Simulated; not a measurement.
# SeB, a composed functional: a self-consistent calculation at fixed positions

Program: an electronic-structure code (development build), plane waves with its own PAW datasets. The cell is a known structure type with other elements put in, at an estimated volume. It was generated, and needn't be a real material.

## Input

Lengths are in Å, energies in eV and positions fractional. Keys for the starting density, mixing and convergence are left out.

```yaml
crystal:
  lattice:
    - [0.0, 2.537016, 2.537016]
    - [2.537016, 0.0, 2.537016]
    - [2.537016, 2.537016, 0.0]
  atoms:
    - { symbol: Se, position: [0.5, 0.5, 0.5] }
    - { symbol: B, position: [0.0, 0.0, 0.0] }
kpoints:
  mp_grid: { grid: [6, 6, 6], shift: [0.0, 0.0, 0.0] }
magnetization:
  spin_polarized: false
scf:
  occupations: { method: fermi_dirac, width: 0.0333 }
  lower_state_search: "off"
hamiltonian:
  pseudopotentials: { kind: paw }
  xc: { exchange: b88, correlation: pbe }
basis:
  ecutwfc: 420
```

## Result

- Free energy: -5634.4627 eV per cell, -2817.2313 eV per atom (its zero depends on the PAW datasets)
- Energy extrapolated to zero smearing: -5634.4610 eV per cell
- Valence electrons: 19
- k-points at the start of the run: 16
- Spin: not polarised

Electrons near each atom are the smooth valence density's integral over a sphere (radii in Å: Se 1.40, B 1.15). The spheres may overlap, only waves up to 11 Å⁻¹ are summed, and the values aren't ionic charges.

| Atom | Electrons |
|---|---|
| Se 1 | 14.84 |
| B 2 | 2.19 |

Long-wave Fourier components of the smooth valence density, as its integral over the cell times exp(-iG·r), in electrons:

| h k l | d, Å | Re | Im |
|---|---|---|---|
| 0 0 1 | 2.929 | -9.48 | 0.00 |
| 0 1 0 | 2.929 | -9.48 | 0.00 |
| 1 0 0 | 2.929 | -9.48 | 0.00 |
| 1 1 1 | 2.929 | -9.48 | 0.00 |
| 0 1 1 | 2.537 | 10.4 | 0.00 |
| 1 0 1 | 2.537 | 10.4 | 0.00 |
| 1 1 0 | 2.537 | 10.4 | 0.00 |
| 0 1 -1 | 1.794 | 7.13 | 0.00 |
| 1 0 -1 | 1.794 | 7.13 | 0.00 |
| 1 1 2 | 1.794 | 7.13 | 0.00 |
| 1 2 1 | 1.794 | 7.13 | 0.00 |
| 1 -1 0 | 1.794 | 7.13 | 0.00 |
| 2 1 1 | 1.794 | 7.13 | 0.00 |
| 0 1 2 | 1.530 | -5.74 | 0.00 |

This state isn't known to be the ground state.
